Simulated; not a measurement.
# O7Li2Ge2La, r2SCAN: a self-consistent calculation at fixed positions

Program: an electronic-structure code (development build), plane waves with its own PAW datasets. The cell is a known structure type with other elements put in, then strained and with its atoms displaced. It was generated, and needn't be a real material.

## Input

Lengths are in Å, energies in eV and positions fractional. Keys for the starting density, mixing and convergence are left out.

```yaml
crystal:
  lattice:
    - [0.029682, 4.053647, -0.013901]
    - [4.095225, 0.029682, -0.019215]
    - [2.109178, 2.075469, -9.883974]
  atoms:
    - { symbol: O, position: [0.287768, 0.281555, 0.420996] }
    - { symbol: O, position: [0.701082, 0.71323, 0.575756] }
    - { symbol: O, position: [0.493081, 0.499661, 0.001185] }
    - { symbol: Li, position: [0.744249, 0.247997, 0.501679] }
    - { symbol: Li, position: [0.255418, 0.754825, 0.501277] }
    - { symbol: O, position: [0.600391, 0.105335, 0.801071] }
    - { symbol: O, position: [0.091682, 0.585588, 0.804719] }
    - { symbol: O, position: [0.398507, 0.897852, 0.194417] }
    - { symbol: O, position: [0.903025, 0.405843, 0.195531] }
    - { symbol: Ge, position: [0.388283, 0.3916, 0.225417] }
    - { symbol: Ge, position: [0.611794, 0.60676, 0.774736] }
    - { symbol: La, position: [0.999426, 0.99853, 0.998972] }
kpoints:
  mp_grid: { grid: [5, 5, 2], shift: [0.0, 0.5, 0.5] }
magnetization:
  spin_polarized: false
scf:
  occupations: { method: gaussian, width: 0.0127 }
  lower_state_search: "off"
hamiltonian:
  pseudopotentials: { kind: paw }
  xc: r2scan
basis:
  ecutwfc: 500
```

## Result

- Free energy: -19265.0735 eV per cell, -1605.4228 eV per atom (its zero depends on the PAW datasets)
- Energy extrapolated to zero smearing: -19265.0732 eV per cell
- Valence electrons: 87
- k-points at the start of the run: 25
- Spin: not polarised

Electrons near each atom are the smooth valence density's integral over a sphere (radii in Å: O 0.95, Li 1.40, Ge 1.40, La 1.40). The spheres may overlap, only waves up to 11 Å⁻¹ are summed, and the values aren't ionic charges.

| Atom | Electrons |
|---|---|
| O 1 | 5.60 |
| O 2 | 5.59 |
| O 3 | 5.57 |
| Li 4 | 2.76 |
| Li 5 | 2.78 |
| O 6 | 5.61 |
| O 7 | 5.61 |
| O 8 | 5.60 |
| O 9 | 5.61 |
| Ge 10 | 13.10 |
| Ge 11 | 13.06 |
| La 12 | 7.97 |

Long-wave Fourier components of the smooth valence density, as its integral over the cell times exp(-iG·r), in electrons:

| h k l | d, Å | Re | Im |
|---|---|---|---|
| 0 0 1 | 9.867 | 11.5 | 0.01 |
| 0 0 2 | 4.934 | -15.8 | -0.16 |
| 0 1 1 | 4.017 | -17.6 | -0.21 |
| 0 1 0 | 4.002 | -18.7 | -0.40 |
| 1 0 1 | 3.976 | -17.9 | -0.24 |
| 1 0 0 | 3.965 | -18.4 | -0.18 |
| 0 1 2 | 3.491 | 18.8 | 0.51 |
| 0 1 -1 | 3.462 | 15.4 | 0.20 |
| 1 0 2 | 3.461 | 16.7 | 0.33 |
| 1 0 -1 | 3.440 | 17.8 | -0.16 |
| 0 0 3 | 3.289 | -20.6 | -0.26 |
| 1 1 1 | 2.902 | 14.3 | 0.48 |
| 1 -1 0 | 2.860 | 14.1 | 0.16 |
| 0 1 3 | 2.855 | 7.54 | -0.21 |

This state isn't known to be the ground state.
